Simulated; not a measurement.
# WCl6, PBE: a self-consistent calculation at fixed positions

Program: an electronic-structure code (development build), plane waves with its own PAW datasets. The cell is strained, with displaced atoms. It was generated, and needn't be a real material.

## Input

Lengths are in Å, energies in eV and positions fractional. Keys for the starting density, mixing and convergence are left out.

```yaml
crystal:
  lattice:
    - [3.167589, 5.469688, 0.197361]
    - [-3.134705, 5.450702, 0.147893]
    - [-3.100489, 1.992614, 5.590739]
  atoms:
    - { symbol: W, position: [0.995432, 0.00395, 0.011343] }
    - { symbol: Cl, position: [0.376947, 0.856979, 0.24298] }
    - { symbol: Cl, position: [0.756268, 0.230274, 0.224368] }
    - { symbol: Cl, position: [0.05407, 0.561496, 0.172362] }
    - { symbol: Cl, position: [0.607809, 0.164527, 0.74918] }
    - { symbol: Cl, position: [0.240589, 0.807522, 0.809809] }
    - { symbol: Cl, position: [0.913587, 0.434847, 0.776543] }
kpoints:
  mp_grid: { grid: [4, 4, 3], shift: [0.0, 0.0, 0.5] }
magnetization:
  spin_polarized: false
scf:
  occupations: { method: fermi_dirac, width: 0.045 }
  lower_state_search: "off"
hamiltonian:
  pseudopotentials: { kind: paw }
  xc: pbe
total_charge: -1
basis:
  ecutwfc: 420
```

## Result

- Free energy: -16862.5196 eV per cell, -2408.9314 eV per atom (its zero depends on the PAW datasets)
- Energy extrapolated to zero smearing: -16862.4890 eV per cell
- Valence electrons: 57
- k-points at the start of the run: 26
- Spin: not polarised

Electrons near each atom are the smooth valence density's integral over a sphere (radii in Å: W 1.40, Cl 1.28). The spheres may overlap, only waves up to 11 Å⁻¹ are summed, and the values aren't ionic charges.

| Atom | Electrons |
|---|---|
| W 1 | 12.69 |
| Cl 2 | 6.23 |
| Cl 3 | 6.23 |
| Cl 4 | 6.34 |
| Cl 5 | 6.22 |
| Cl 6 | 6.31 |
| Cl 7 | 6.44 |

Long-wave Fourier components of the smooth valence density, as its integral over the cell times exp(-iG·r), in electrons:

| h k l | d, Å | Re | Im |
|---|---|---|---|
| 0 0 1 | 5.549 | 18.0 | -0.52 |
| 1 0 0 | 5.267 | 13.0 | 0.94 |
| 0 1 1 | 5.202 | 11.3 | 0.97 |
| 1 1 0 | 5.085 | 15.6 | -1.95 |
| 1 1 1 | 4.701 | 9.25 | -0.34 |
| 0 1 0 | 4.518 | 8.99 | -1.13 |
| 1 0 -1 | 4.477 | 13.9 | -0.36 |
| 1 0 1 | 3.387 | 9.57 | -1.78 |
| 0 1 2 | 3.336 | 5.52 | 3.17 |
| 1 1 -1 | 3.210 | 8.80 | 0.51 |
| 2 1 0 | 3.155 | -1.19 | -0.32 |
| 1 -1 -1 | 3.151 | -0.94 | -0.02 |
| 1 2 1 | 3.141 | -6.79 | -0.37 |
| 1 1 2 | 2.926 | 7.07 | 3.34 |

This state isn't known to be the ground state.
